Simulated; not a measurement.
# DyS2Rb, PBEsol: a self-consistent calculation at fixed positions

Program: an electronic-structure code (development build), plane waves with its own PAW datasets. The cell is a known structure type with other elements put in, at an estimated volume. It was generated, and needn't be a real material.

## Input

Lengths are in Å, energies in eV and positions fractional. Keys for the starting density, mixing and convergence are left out.

```yaml
crystal:
  lattice:
    - [2.03906526, 3.53175706, 0.0]
    - [-2.03906526, 3.53175706, 0.0]
    - [0.0, -2.3545047, 7.73764731]
  atoms:
    - { symbol: Dy, position: [0.5, 0.5, 0.5] }
    - { symbol: S, position: [0.2308, 0.2308, 0.6924] }
    - { symbol: S, position: [0.7692, 0.7692, 0.3076] }
    - { symbol: Rb, position: [0.0, 0.0, 0.0] }
kpoints:
  mp_grid: { grid: [5, 5, 3], shift: [0.5, 0.5, 0.5] }
magnetization:
  spin_polarized: false
scf:
  occupations: { method: fermi_dirac }
  lower_state_search: "off"
hamiltonian:
  pseudopotentials: { kind: paw }
  xc: pbesol
basis:
  ecutwfc: 420
```

## Result

- Free energy: -15486.6707 eV per cell, -3871.6677 eV per atom (its zero depends on the PAW datasets)
- Energy extrapolated to zero smearing: -15486.2843 eV per cell
- Valence electrons: 41
- k-points at the start of the run: 24
- Spin: not polarised

Electrons near each atom are the smooth valence density's integral over a sphere (radii in Å: Dy 1.40, S 1.32, Rb 1.40). The spheres may overlap, only waves up to 11 Å⁻¹ are summed, and the values aren't ionic charges.

| Atom | Electrons |
|---|---|
| Dy 1 | 17.82 |
| S 2 | 5.30 |
| S 3 | 5.30 |
| Rb 4 | 7.46 |

Long-wave Fourier components of the smooth valence density, as its integral over the cell times exp(-iG·r), in electrons:

| h k l | d, Å | Re | Im |
|---|---|---|---|
| 0 0 1 | 7.738 | -14.4 | 0.00 |
| 0 0 2 | 3.869 | 14.4 | 0.00 |
| 0 1 0 | 3.492 | -8.08 | 0.00 |
| 1 1 -1 | 3.492 | -8.08 | 0.00 |
| 1 0 0 | 3.492 | -8.08 | 0.00 |
| 0 1 -1 | 3.379 | 12.2 | 0.00 |
| 1 1 0 | 3.379 | 12.2 | 0.00 |
| 1 0 -1 | 3.379 | 12.2 | 0.00 |
| 0 1 1 | 3.017 | 21.7 | 0.00 |
| 1 1 -2 | 3.017 | 21.7 | 0.00 |
| 1 0 1 | 3.017 | 21.7 | 0.00 |
| 0 1 -2 | 2.811 | -5.58 | 0.00 |
| 1 1 1 | 2.811 | -5.58 | 0.00 |
| 1 0 -2 | 2.811 | -5.58 | 0.00 |

This state isn't known to be the ground state.
